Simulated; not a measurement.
# Tm4InB4Ni2, a composed functional: a self-consistent calculation at fixed positions

Program: an electronic-structure code (development build), plane waves with its own PAW datasets. The cell is a known structure type with other elements put in, then strained and with its atoms displaced. It was generated, and needn't be a real material.

## Input

Lengths are in Å, energies in eV and positions fractional. Keys for the starting density, mixing and convergence are left out.

```yaml
crystal:
  lattice:
    - [-0.014226, 3.886294, -0.003338]
    - [7.109202, -1.969135, 0.017196]
    - [2.042785, -0.002259, -6.126817]
  atoms:
    - { symbol: Tm, position: [0.410166, 0.81873, 0.381891] }
    - { symbol: Tm, position: [0.579812, 0.186444, 0.605807] }
    - { symbol: Tm, position: [0.35467, 0.684157, 0.937015] }
    - { symbol: Tm, position: [0.668613, 0.317469, 0.060224] }
    - { symbol: In, position: [0.010941, 0.003038, 0.997041] }
    - { symbol: B, position: [0.194, 0.396418, 0.740893] }
    - { symbol: B, position: [0.799557, 0.609339, 0.253176] }
    - { symbol: B, position: [0.071184, 0.135732, 0.345102] }
    - { symbol: B, position: [0.92794, 0.873689, 0.66946] }
    - { symbol: Ni, position: [0.224709, 0.445368, 0.360269] }
    - { symbol: Ni, position: [0.772822, 0.562146, 0.64317] }
kpoints:
  mp_grid: { grid: [5, 3, 3], shift: [0.0, 0.0, 0.5] }
magnetization:
  spin_polarized: false
scf:
  occupations: { method: fermi_dirac }
  lower_state_search: "off"
hamiltonian:
  pseudopotentials: { kind: paw }
  xc: { exchange: rpw86, correlation: pbe }
basis:
  ecutwfc: 420
```

## Result

- Free energy: -69933.2209 eV per cell, -6357.5655 eV per atom (its zero depends on the PAW datasets)
- Energy extrapolated to zero smearing: -69932.5155 eV per cell
- Valence electrons: 153
- k-points at the start of the run: 23
- Spin: not polarised

Electrons near each atom are the smooth valence density's integral over a sphere (radii in Å: Tm 1.40, In 1.40, B 1.15, Ni 1.38). The spheres may overlap, only waves up to 11 Å⁻¹ are summed, and the values aren't ionic charges.

| Atom | Electrons |
|---|---|
| Tm 1 | 20.97 |
| Tm 2 | 20.99 |
| Tm 3 | 21.05 |
| Tm 4 | 21.05 |
| In 5 | 11.71 |
| B 6 | 2.64 |
| B 7 | 2.63 |
| B 8 | 2.57 |
| B 9 | 2.58 |
| Ni 10 | 17.87 |
| Ni 11 | 17.81 |

Long-wave Fourier components of the smooth valence density, as its integral over the cell times exp(-iG·r), in electrons:

| h k l | d, Å | Re | Im |
|---|---|---|---|
| 0 1 0 | 6.742 | -20.8 | 0.31 |
| 0 0 1 | 6.131 | -6.00 | -0.33 |
| 0 1 1 | 5.472 | 1.75 | 0.17 |
| 0 1 -1 | 3.959 | 0.79 | 1.23 |
| 1 -1 0 | 3.742 | -27.5 | -0.16 |
| 1 0 0 | 3.727 | -31.8 | -0.07 |
| 0 2 1 | 3.446 | 26.0 | 0.32 |
| 0 2 0 | 3.371 | -15.0 | -0.39 |
| 1 -1 -1 | 3.323 | -14.7 | -1.25 |
| 1 0 1 | 3.318 | -11.7 | 1.09 |
| 0 1 2 | 3.194 | -31.0 | -2.69 |
| 1 -1 1 | 3.079 | 27.4 | 4.26 |
| 1 0 -1 | 3.067 | 28.4 | 1.59 |
| 0 0 2 | 3.066 | 25.7 | 1.23 |

This state isn't known to be the ground state.
